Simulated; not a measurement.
# Ir2B2Cu, r2SCAN: a self-consistent calculation at fixed positions

Program: an electronic-structure code (development build), plane waves with its own PAW datasets. The cell is a known structure type with other elements put in, at an estimated volume. It was generated, and needn't be a real material.

## Input

Lengths are in Å, energies in eV and positions fractional. Keys for the starting density, mixing and convergence are left out.

```yaml
crystal:
  lattice:
    - [0.0, 2.971378, 0.0]
    - [2.971378, 0.0, 0.0]
    - [1.485689, 1.485689, -6.328029]
  atoms:
    - { symbol: Ir, position: [0.37347, 0.37347, 0.25306] }
    - { symbol: Ir, position: [0.62653, 0.62653, 0.74694] }
    - { symbol: B, position: [0.75, 0.25, 0.5] }
    - { symbol: B, position: [0.25, 0.75, 0.5] }
    - { symbol: Cu, position: [0.0, 0.0, 0.0] }
kpoints:
  mp_grid: { grid: [6, 6, 3], shift: [0.5, 0.5, 0.0] }
magnetization:
  spin_polarized: false
scf:
  occupations: { method: gaussian, width: 0.011 }
  lower_state_search: "off"
hamiltonian:
  pseudopotentials: { kind: paw }
  xc: r2scan
basis:
  ecutwfc: 500
```

## Result

- Free energy: -30842.6860 eV per cell, -6168.5372 eV per atom (its zero depends on the PAW datasets)
- Energy extrapolated to zero smearing: -30842.6858 eV per cell
- Valence electrons: 59
- k-points at the start of the run: 33
- Spin: not polarised

Electrons near each atom are the smooth valence density's integral over a sphere (radii in Å: Ir 1.40, B 1.15, Cu 1.40). The spheres may overlap, only waves up to 11 Å⁻¹ are summed, and the values aren't ionic charges.

| Atom | Electrons |
|---|---|
| Ir 1 | 16.36 |
| Ir 2 | 16.36 |
| B 3 | 3.29 |
| B 4 | 3.29 |
| Cu 5 | 18.88 |

Long-wave Fourier components of the smooth valence density, as its integral over the cell times exp(-iG·r), in electrons:

| h k l | d, Å | Re | Im |
|---|---|---|---|
| 0 0 1 | 6.328 | 12.2 | 0.00 |
| 0 0 2 | 3.164 | -3.13 | 0.00 |
| 0 1 0 | 2.893 | 0.99 | 0.00 |
| 0 1 1 | 2.893 | 0.99 | 0.00 |
| 1 0 0 | 2.893 | 0.99 | 0.00 |
| 1 0 1 | 2.893 | 0.99 | 0.00 |
| 0 1 2 | 2.429 | 24.4 | 0.00 |
| 0 1 -1 | 2.429 | 24.4 | 0.00 |
| 1 0 2 | 2.429 | 24.4 | 0.00 |
| 1 0 -1 | 2.429 | 24.4 | 0.00 |
| 0 0 3 | 2.109 | 11.8 | 0.00 |
| 1 1 1 | 2.101 | 23.0 | 0.00 |
| 1 -1 0 | 2.101 | 23.0 | 0.00 |
| 1 1 0 | 1.994 | 12.0 | 0.00 |

This state isn't known to be the ground state.
